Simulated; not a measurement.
# Fe2, PBEsol: a self-consistent calculation at fixed positions

Program: an electronic-structure code (development build), plane waves with its own PAW datasets. The cell is a known structure type with other elements put in, at an estimated volume. It was generated, and needn't be a real material.

## Input

Lengths are in Å, energies in eV and positions fractional. Keys for the starting density, mixing and convergence are left out.

```yaml
crystal:
  lattice:
    - [2.57152941, 0.0, 0.0]
    - [0.0, 2.57152941, 0.0]
    - [0.0, 0.0, 3.63669177]
  atoms:
    - { symbol: Fe, position: [0.0, 0.0, 0.0], spin: 3.92, spin_axis: [-0.94805, -0.13448, -0.28829] }
    - { symbol: Fe, position: [0.5, 0.5, 0.5], spin: 3.92, spin_axis: [0.55274, -0.78405, 0.28239] }
kpoints:
  mp_grid: { grid: [7, 7, 5], shift: [0.5, 0.5, 0.0] }
magnetization:
  noncollinear: true
  spin_orbit: false
scf:
  occupations: { method: gaussian, width: 0.2416 }
hamiltonian:
  pseudopotentials: { kind: paw }
  xc: pbesol
basis:
  ecutwfc: 420
```

## Result

The moments were held by a constraint that the input above leaves out: spin_locking {"lock_directions": true}.

- Free energy: -8897.3037 eV per cell, -4448.6519 eV per atom (its zero depends on the PAW datasets)
- Energy extrapolated to zero smearing: -8897.2546 eV per cell
- Valence electrons: 32
- k-points at the start of the run: 30
- Spin: spinor wavefunctions
- Total spin moment of the cell: about (-0.8, -1.8, 0.0) μB

Electrons near each atom are the smooth valence density's integral over a sphere (radii in Å: Fe 1.40). The spheres may overlap, only waves up to 11 Å⁻¹ are summed, and the values aren't ionic charges. The spin moments are the program's own, under a smooth weight round each atom that overlaps its neighbours', so an atom can show some of a neighbour's spin and they needn't add up to the total.

| Atom | Electrons | Spin moment (x, y, z), μB |
|---|---|---|
| Fe 1 | 15.89 | -1.79, -0.28, -0.54 |
| Fe 2 | 15.89 | 1.02, -1.50, 0.53 |

Long-wave Fourier components of the smooth valence density, as its integral over the cell times exp(-iG·r), in electrons:

| h k l | d, Å | Re | Im |
|---|---|---|---|
| 0 1 1 | 2.100 | 17.5 | 0.00 |
| 0 1 -1 | 2.100 | 17.5 | 0.00 |
| 1 0 1 | 2.100 | 17.5 | 0.00 |
| 1 0 -1 | 2.100 | 17.5 | 0.00 |
| 0 0 2 | 1.818 | 15.1 | 0.00 |
| 1 1 0 | 1.818 | 15.1 | 0.00 |
| 1 -1 0 | 1.818 | 15.1 | 0.00 |
| 1 1 2 | 1.286 | 9.15 | 0.00 |
| 1 1 -2 | 1.286 | 9.15 | 0.00 |
| 1 -1 2 | 1.286 | 9.15 | 0.00 |
| 1 -1 -2 | 1.286 | 9.15 | 0.00 |
| 0 2 0 | 1.286 | 9.18 | 0.00 |
| 2 0 0 | 1.286 | 9.18 | 0.00 |
| 0 1 3 | 1.097 | 6.39 | 0.00 |
